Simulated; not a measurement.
# CrSi17C18, r2SCAN: a self-consistent calculation at fixed positions

Program: an electronic-structure code (development build), plane waves with its own PAW datasets. The cell is a crystal's, with a point defect. It was generated, and needn't be a real material.

## Input

Lengths are in Å, energies in eV and positions fractional. Keys for the starting density, mixing and convergence are left out.

```yaml
crystal:
  lattice:
    - [9.31103386, 0.0, 0.0]
    - [-4.65551693, 8.06359185, 0.0]
    - [0.0, 0.0, 5.01243989]
  atoms:
    - { symbol: Cr, position: [0.111111111, 0.888888889, 0.0], spin: 2.0 }
    - { symbol: Si, position: [0.111111111, 0.222222222, 0.0] }
    - { symbol: Si, position: [0.111111111, 0.555555556, 0.0] }
    - { symbol: Si, position: [0.444444444, 0.888888889, 0.0] }
    - { symbol: Si, position: [0.444444444, 0.222222222, 0.0] }
    - { symbol: Si, position: [0.444444444, 0.555555556, 0.0] }
    - { symbol: Si, position: [0.777777778, 0.888888889, 0.0] }
    - { symbol: Si, position: [0.777777778, 0.222222222, 0.0] }
    - { symbol: Si, position: [0.777777778, 0.555555556, 0.0] }
    - { symbol: Si, position: [0.222222222, 0.777777778, 0.5] }
    - { symbol: Si, position: [0.222222222, 0.111111111, 0.5] }
    - { symbol: Si, position: [0.222222222, 0.444444444, 0.5] }
    - { symbol: Si, position: [0.555555556, 0.777777778, 0.5] }
    - { symbol: Si, position: [0.555555556, 0.111111111, 0.5] }
    - { symbol: Si, position: [0.555555556, 0.444444444, 0.5] }
    - { symbol: Si, position: [0.888888889, 0.777777778, 0.5] }
    - { symbol: Si, position: [0.888888889, 0.111111111, 0.5] }
    - { symbol: Si, position: [0.888888889, 0.444444444, 0.5] }
    - { symbol: C, position: [0.111111111, 0.888888889, 0.384010217] }
    - { symbol: C, position: [0.111111111, 0.222222222, 0.379] }
    - { symbol: C, position: [0.111111111, 0.555555556, 0.379] }
    - { symbol: C, position: [0.444444444, 0.888888889, 0.379] }
    - { symbol: C, position: [0.444444444, 0.222222222, 0.379] }
    - { symbol: C, position: [0.444444444, 0.555555556, 0.379] }
    - { symbol: C, position: [0.777777778, 0.888888889, 0.379] }
    - { symbol: C, position: [0.777777778, 0.222222222, 0.379] }
    - { symbol: C, position: [0.777777778, 0.555555556, 0.379] }
    - { symbol: C, position: [0.223697233, 0.776302767, 0.877393713] }
    - { symbol: C, position: [0.223697233, 0.114061133, 0.877393713] }
    - { symbol: C, position: [0.222222222, 0.444444444, 0.879] }
    - { symbol: C, position: [0.555555556, 0.777777778, 0.879] }
    - { symbol: C, position: [0.555555556, 0.111111111, 0.879] }
    - { symbol: C, position: [0.555555556, 0.444444444, 0.879] }
    - { symbol: C, position: [0.885938867, 0.776302767, 0.877393713] }
    - { symbol: C, position: [0.888888889, 0.111111111, 0.879] }
    - { symbol: C, position: [0.888888889, 0.444444444, 0.879] }
kpoints:
  mp_grid: { grid: [3, 3, 4], shift: [0.0, 0.0, 0.5] }
magnetization:
  spin_polarized: true
scf:
  occupations: { method: fermi_dirac, width: 0.0725 }
hamiltonian:
  pseudopotentials: { kind: paw }
  xc: r2scan
basis:
  ecutwfc: 500
```

## Result

- Free energy: -18784.9639 eV per cell, -521.8046 eV per atom (its zero depends on the PAW datasets)
- Energy extrapolated to zero smearing: -18784.9639 eV per cell
- Valence electrons: 154
- k-points at the start of the run: 8
- Spin: collinear
- Total spin moment of the cell: about 2.0 μB

Electrons near each atom are the smooth valence density's integral over a sphere (radii in Å: Cr 1.40, Si 1.40, C 1.06). The spheres may overlap, only waves up to 11 Å⁻¹ are summed, and the values aren't ionic charges. The spin moments are the program's own, from other spheres that don't overlap.

| Atom | Electrons | Spin moment, μB |
|---|---|---|
| Cr 1 | 14.31 | 1.65 |
| Si 2 | 4.48 | 0.01 |
| Si 3 | 4.48 | 0.01 |
| Si 4 | 4.48 | 0.01 |
| Si 5 | 4.48 | 0.01 |
| Si 6 | 4.47 | 0.00 |
| Si 7 | 4.48 | 0.01 |
| Si 8 | 4.47 | 0.00 |
| Si 9 | 4.48 | 0.01 |
| Si 10 | 4.49 | 0.01 |
| Si 11 | 4.49 | 0.01 |
| Si 12 | 4.47 | 0.00 |
| Si 13 | 4.47 | 0.00 |
| Si 14 | 4.47 | 0.00 |
| Si 15 | 4.47 | 0.00 |
| Si 16 | 4.49 | 0.01 |
| Si 17 | 4.47 | 0.00 |
| Si 18 | 4.47 | 0.00 |
| C 19 | 4.26 | -0.04 |
| C 20 | 4.27 | 0.00 |
| C 21 | 4.27 | 0.00 |
| C 22 | 4.27 | 0.00 |
| C 23 | 4.27 | 0.00 |
| C 24 | 4.27 | 0.00 |
| C 25 | 4.27 | 0.00 |
| C 26 | 4.27 | 0.00 |
| C 27 | 4.27 | 0.00 |
| C 28 | 4.26 | -0.04 |
| C 29 | 4.26 | -0.04 |
| C 30 | 4.27 | 0.00 |
| C 31 | 4.27 | 0.00 |
| C 32 | 4.27 | 0.00 |
| C 33 | 4.27 | 0.00 |
| C 34 | 4.26 | -0.04 |
| C 35 | 4.27 | 0.00 |
| C 36 | 4.27 | 0.00 |

Long-wave Fourier components of the smooth valence density, as its integral over the cell times exp(-iG·r), in electrons:

| h k l | d, Å | Re | Im |
|---|---|---|---|
| 0 1 0 | 8.064 | 7.36 | 6.23 |
| 1 0 0 | 8.064 | 7.36 | -6.23 |
| 1 -1 0 | 8.064 | 1.72 | -9.49 |
| 0 0 1 | 5.012 | 9.24 | 0.15 |
| 1 1 0 | 4.655 | 9.12 | 0.00 |
| 1 -2 0 | 4.655 | -4.56 | -7.90 |
| 2 -1 0 | 4.655 | -4.56 | -7.90 |
| 0 1 1 | 4.257 | 6.81 | 5.80 |
| 0 1 -1 | 4.257 | 6.92 | 5.77 |
| 1 0 1 | 4.257 | 6.92 | -5.77 |
| 1 0 -1 | 4.257 | 6.81 | -5.80 |
| 1 -1 1 | 4.257 | 1.62 | -8.80 |
| 1 -1 -1 | 4.257 | 1.53 | -8.88 |
| 0 2 0 | 4.032 | 1.41 | 8.78 |

This state isn't known to be the ground state.
